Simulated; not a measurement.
# Ti2O2, PBE +U: a self-consistent calculation at fixed positions

Program: an electronic-structure code (development build), plane waves with its own PAW datasets. The cell is a known structure type with other elements put in, at an estimated volume. It was generated, and needn't be a real material.

## Input

Lengths are in Å, energies in eV and positions fractional. Keys for the starting density, mixing and convergence are left out.

```yaml
crystal:
  lattice:
    - [4.60266653, 2.30133327, 2.30133327]
    - [2.30133327, 4.60266653, 2.30133327]
    - [2.30133327, 2.30133327, 4.60266653]
  symmetry: { detect: false, time_reversal: true }
  atoms:
    - { symbol: Ti, position: [0.0, 0.0, 0.0], spin: 2.0 }
    - { symbol: Ti, position: [0.5, 0.5, 0.5], spin: -2.0 }
    - { symbol: O, position: [0.25, 0.25, 0.25] }
    - { symbol: O, position: [0.75, 0.75, 0.75] }
kpoints:
  mp_grid: { grid: [6, 6, 6], shift: [0.0, 0.0, 0.0] }
magnetization:
  spin_polarized: true
scf:
  occupations: { method: fermi_dirac }
hamiltonian:
  pseudopotentials: { kind: paw }
  xc: pbe
  hubbard:
    projectors: all-electron-ortho-atomic
    sites: [{ species: Ti, l: d, u_eff: 4.65 }]
basis:
  ecutwfc: 420
```

## Result

- Free energy: -6132.7809 eV per cell, -1533.1952 eV per atom (its zero depends on the PAW datasets)
- Energy extrapolated to zero smearing: -6132.7808 eV per cell
- Valence electrons: 36
- k-points at the start of the run: 112
- Spin: collinear
- Total spin moment of the cell: about 0.0 μB

Electrons near each atom are the smooth valence density's integral over a sphere (radii in Å: Ti 1.40, O 0.95). The spheres may overlap, only waves up to 11 Å⁻¹ are summed, and the values aren't ionic charges. The spin moments are the program's own, from other spheres that don't overlap.

| Atom | Electrons | Spin moment, μB |
|---|---|---|
| Ti 1 | 10.81 | 1.44 |
| Ti 2 | 10.81 | -1.44 |
| O 3 | 5.70 | 0.00 |
| O 4 | 5.70 | 0.00 |

Long-wave Fourier components of the smooth valence density, as its integral over the cell times exp(-iG·r), in electrons:

| h k l | d, Å | Re | Im |
|---|---|---|---|
| 2 2 2 | 2.657 | 4.99 | 0.00 |
| 0 1 1 | 2.657 | 4.99 | 0.00 |
| 1 0 1 | 2.657 | 5.16 | 0.00 |
| 1 1 0 | 2.657 | 4.99 | 0.00 |
| 1 1 2 | 2.301 | 18.8 | 0.00 |
| 1 2 1 | 2.301 | 18.8 | 0.00 |
| 2 1 1 | 2.301 | 18.8 | 0.00 |
| 3 2 3 | 1.627 | 11.7 | 0.00 |
| 2 3 3 | 1.627 | 11.2 | 0.00 |
| 3 3 2 | 1.627 | 11.2 | 0.00 |
| 0 1 -1 | 1.627 | 11.7 | 0.00 |
| 1 0 -1 | 1.627 | 11.2 | 0.00 |
| 1 -1 0 | 1.627 | 11.7 | 0.00 |
| 3 3 4 | 1.388 | 2.22 | 0.00 |

This state isn't known to be the ground state.
